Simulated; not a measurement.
# Fe5, PBE: a self-consistent calculation at fixed positions

Program: an electronic-structure code (development build), plane waves with its own PAW datasets. The cell is a crystal's, with a point defect. It was generated, and needn't be a real material.

## Input

Lengths are in Å, energies in eV and positions fractional. Keys for the starting density, mixing and convergence are left out.

```yaml
crystal:
  lattice:
    - [2.486069, 4.233828, -0.009822]
    - [-2.530988, 4.259762, -0.00696]
    - [-0.002413, -0.008169, 4.150064]
  atoms:
    - { symbol: Fe, position: [0.339754, 0.313935, 0.01611] }
    - { symbol: Fe, position: [0.664491, 0.645348, 0.999876] }
    - { symbol: Fe, position: [0.499524, 0.520301, 0.523499] }
    - { symbol: Fe, position: [0.469971, 0.030308, 0.527959] }
    - { symbol: Fe, position: [0.034028, 0.49793, 0.49398] }
kpoints:
  mp_grid: { grid: [4, 4, 4], shift: [0.0, 0.5, 0.0] }
magnetization:
  spin_polarized: false
scf:
  occupations: { method: methfessel_paxton, width: 0.0146 }
  lower_state_search: "off"
hamiltonian:
  pseudopotentials: { kind: paw }
  xc: pbe
basis:
  ecutwfc: 420
```

## Result

- Free energy: -22395.0512 eV per cell, -4479.0102 eV per atom (its zero depends on the PAW datasets)
- Energy extrapolated to zero smearing: -22395.0511 eV per cell
- Valence electrons: 80
- k-points at the start of the run: 32
- Spin: not polarised

Electrons near each atom are the smooth valence density's integral over a sphere (radii in Å: Fe 1.40). The spheres may overlap, only waves up to 11 Å⁻¹ are summed, and the values aren't ionic charges.

| Atom | Electrons |
|---|---|
| Fe 1 | 15.60 |
| Fe 2 | 15.47 |
| Fe 3 | 15.79 |
| Fe 4 | 15.74 |
| Fe 5 | 15.75 |

Long-wave Fourier components of the smooth valence density, as its integral over the cell times exp(-iG·r), in electrons:

| h k l | d, Å | Re | Im |
|---|---|---|---|
| 0 1 0 | 4.340 | -26.9 | -2.77 |
| 1 0 0 | 4.300 | -27.3 | -5.24 |
| 1 1 0 | 4.247 | -25.5 | -0.40 |
| 0 0 1 | 4.150 | -12.9 | 2.44 |
| 0 1 -1 | 3.001 | 1.12 | -1.68 |
| 0 1 1 | 2.998 | -0.71 | 0.64 |
| 1 0 -1 | 2.991 | 0.03 | 8.25 |
| 1 0 1 | 2.982 | -1.36 | 1.33 |
| 1 1 -1 | 2.974 | -0.64 | -2.88 |
| 1 1 1 | 2.962 | 1.85 | -1.40 |
| 1 -1 0 | 2.508 | 11.0 | -2.95 |
| 1 2 0 | 2.477 | 9.95 | 7.45 |
| 2 1 0 | 2.455 | 10.8 | 9.17 |
| 0 2 0 | 2.170 | 17.7 | -7.65 |

This state isn't known to be the ground state.
